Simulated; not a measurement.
# Zn4As2O9Pt, PBE: a self-consistent calculation at fixed positions

Program: an electronic-structure code (development build), plane waves with its own PAW datasets. The cell is a crystal's, with a point defect. It was generated, and needn't be a real material.

## Input

Lengths are in Å, energies in eV and positions fractional. Keys for the starting density, mixing and convergence are left out.

```yaml
crystal:
  lattice:
    - [5.818174, -0.025104, 0.022958]
    - [1.501218, 6.539985, -0.009655]
    - [-0.198581, -1.433901, 5.429385]
  atoms:
    - { symbol: Zn, position: [0.746372, 0.481711, 0.370904] }
    - { symbol: Zn, position: [0.251938, 0.484609, 0.593066] }
    - { symbol: Zn, position: [0.261047, 0.168536, 0.99954] }
    - { symbol: Zn, position: [0.72394, 0.806342, 0.989434] }
    - { symbol: As, position: [0.760511, 0.261573, 0.804823] }
    - { symbol: As, position: [0.270632, 0.72009, 0.142174] }
    - { symbol: O, position: [0.056022, 0.147266, 0.755139] }
    - { symbol: O, position: [0.002911, 0.85814, 0.249346] }
    - { symbol: O, position: [0.603961, 0.133189, 0.922288] }
    - { symbol: O, position: [0.378499, 0.879069, 0.056214] }
    - { symbol: O, position: [0.596699, 0.320921, 0.581968] }
    - { symbol: O, position: [0.37735, 0.683346, 0.421314] }
    - { symbol: O, position: [0.239526, 0.508492, 0.962462] }
    - { symbol: O, position: [0.733431, 0.493886, 0.027366] }
    - { symbol: Pt, position: [0.104896, 0.296187, 0.342138] }
    - { symbol: O, position: [0.902149, 0.687287, 0.637981] }
kpoints:
  mp_grid: { grid: [3, 3, 4], shift: [0.0, 0.0, 0.5] }
magnetization:
  spin_polarized: false
scf:
  occupations: { method: fermi_dirac }
  lower_state_search: "off"
hamiltonian:
  pseudopotentials: { kind: paw }
  xc: pbe
basis:
  ecutwfc: 420
```

## Result

- Free energy: -40603.5339 eV per cell, -2537.7209 eV per atom (its zero depends on the PAW datasets)
- Energy extrapolated to zero smearing: -40603.4784 eV per cell
- Valence electrons: 150
- k-points at the start of the run: 18
- Spin: not polarised

Electrons near each atom are the smooth valence density's integral over a sphere (radii in Å: Zn 1.40, As 1.40, O 0.95, Pt 1.40). The spheres may overlap, only waves up to 11 Å⁻¹ are summed, and the values aren't ionic charges.

| Atom | Electrons |
|---|---|
| Zn 1 | 11.88 |
| Zn 2 | 12.53 |
| Zn 3 | 12.61 |
| Zn 4 | 11.24 |
| As 5 | 17.05 |
| As 6 | 18.08 |
| O 7 | 5.77 |
| O 8 | 5.73 |
| O 9 | 5.85 |
| O 10 | 6.04 |
| O 11 | 5.86 |
| O 12 | 5.73 |
| O 13 | 5.96 |
| O 14 | 5.81 |
| Pt 15 | 17.73 |
| O 16 | 5.47 |

Long-wave Fourier components of the smooth valence density, as its integral over the cell times exp(-iG·r), in electrons:

| h k l | d, Å | Re | Im |
|---|---|---|---|
| 0 1 0 | 6.325 | -23.8 | -12.0 |
| 1 0 0 | 5.674 | 6.91 | -9.53 |
| 0 0 1 | 5.427 | 16.5 | -6.53 |
| 1 1 0 | 4.776 | 4.04 | -9.10 |
| 0 1 -1 | 4.771 | 5.27 | 5.11 |
| 1 0 1 | 3.978 | -30.5 | -4.38 |
| 1 1 -1 | 3.935 | 11.8 | -5.59 |
| 1 0 -1 | 3.869 | 7.72 | 5.50 |
| 1 -1 0 | 3.827 | -5.36 | 7.67 |
| 0 1 1 | 3.677 | 42.6 | 12.6 |
| 1 -1 1 | 3.422 | -3.89 | -6.13 |
| 1 1 1 | 3.315 | -23.0 | 0.48 |
| 0 2 0 | 3.163 | -25.7 | 3.08 |
| 0 2 -1 | 3.102 | -24.6 | -9.11 |

This state isn't known to be the ground state.
